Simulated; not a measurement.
# HgYbSe2, PBE: a self-consistent calculation at fixed positions

Program: an electronic-structure code (development build), plane waves with its own PAW datasets. The cell is a known structure type with other elements put in, then strained and with its atoms displaced. It was generated, and needn't be a real material.

## Input

Lengths are in Å, energies in eV and positions fractional. Keys for the starting density, mixing and convergence are left out.

```yaml
crystal:
  lattice:
    - [2.216577, 3.65704, -0.060774]
    - [-2.086315, 3.581833, -0.096266]
    - [0.017157, -2.567702, 6.992757]
  atoms:
    - { symbol: Hg, position: [0.995455, 0.936808, 0.0024] }
    - { symbol: Yb, position: [0.53458, 0.402935, 0.523755] }
    - { symbol: Se, position: [0.243289, 0.221339, 0.697493] }
    - { symbol: Se, position: [0.727579, 0.732034, 0.249334] }
kpoints:
  mp_grid: { grid: [5, 5, 3], shift: [0.5, 0.5, 0.5] }
magnetization:
  spin_polarized: false
scf:
  occupations: { method: fermi_dirac }
  lower_state_search: "off"
hamiltonian:
  pseudopotentials: { kind: paw }
  xc: pbe
basis:
  ecutwfc: 420
```

## Result

- Free energy: -38549.9041 eV per cell, -9637.4760 eV per atom (its zero depends on the PAW datasets)
- Energy extrapolated to zero smearing: -38549.8245 eV per cell
- Valence electrons: 76
- k-points at the start of the run: 38
- Spin: not polarised

Electrons near each atom are the smooth valence density's integral over a sphere (radii in Å: Hg 1.40, Yb 1.40, Se 1.40). The spheres may overlap, only waves up to 11 Å⁻¹ are summed, and the values aren't ionic charges.

| Atom | Electrons |
|---|---|
| Hg 1 | 18.39 |
| Yb 2 | 22.10 |
| Se 3 | 15.15 |
| Se 4 | 14.94 |

Long-wave Fourier components of the smooth valence density, as its integral over the cell times exp(-iG·r), in electrons:

| h k l | d, Å | Re | Im |
|---|---|---|---|
| 0 0 1 | 6.935 | -8.27 | 2.18 |
| 1 0 0 | 3.692 | -4.56 | 4.19 |
| 1 1 -1 | 3.589 | 1.75 | -2.89 |
| 0 1 0 | 3.562 | -0.82 | -4.78 |
| 1 0 -1 | 3.541 | 8.44 | 1.18 |
| 0 1 -1 | 3.476 | 1.99 | 18.3 |
| 0 0 2 | 3.467 | 9.60 | -13.1 |
| 1 1 0 | 3.369 | 5.80 | 6.83 |
| 1 0 1 | 3.035 | 49.2 | -0.17 |
| 1 1 -2 | 3.032 | 44.6 | 14.1 |
| 0 1 1 | 2.930 | 45.9 | 18.3 |
| 1 0 -2 | 2.798 | 3.52 | -2.40 |
| 0 1 -2 | 2.792 | 6.93 | -8.72 |
| 1 1 1 | 2.671 | -1.75 | 1.94 |

This state isn't known to be the ground state.
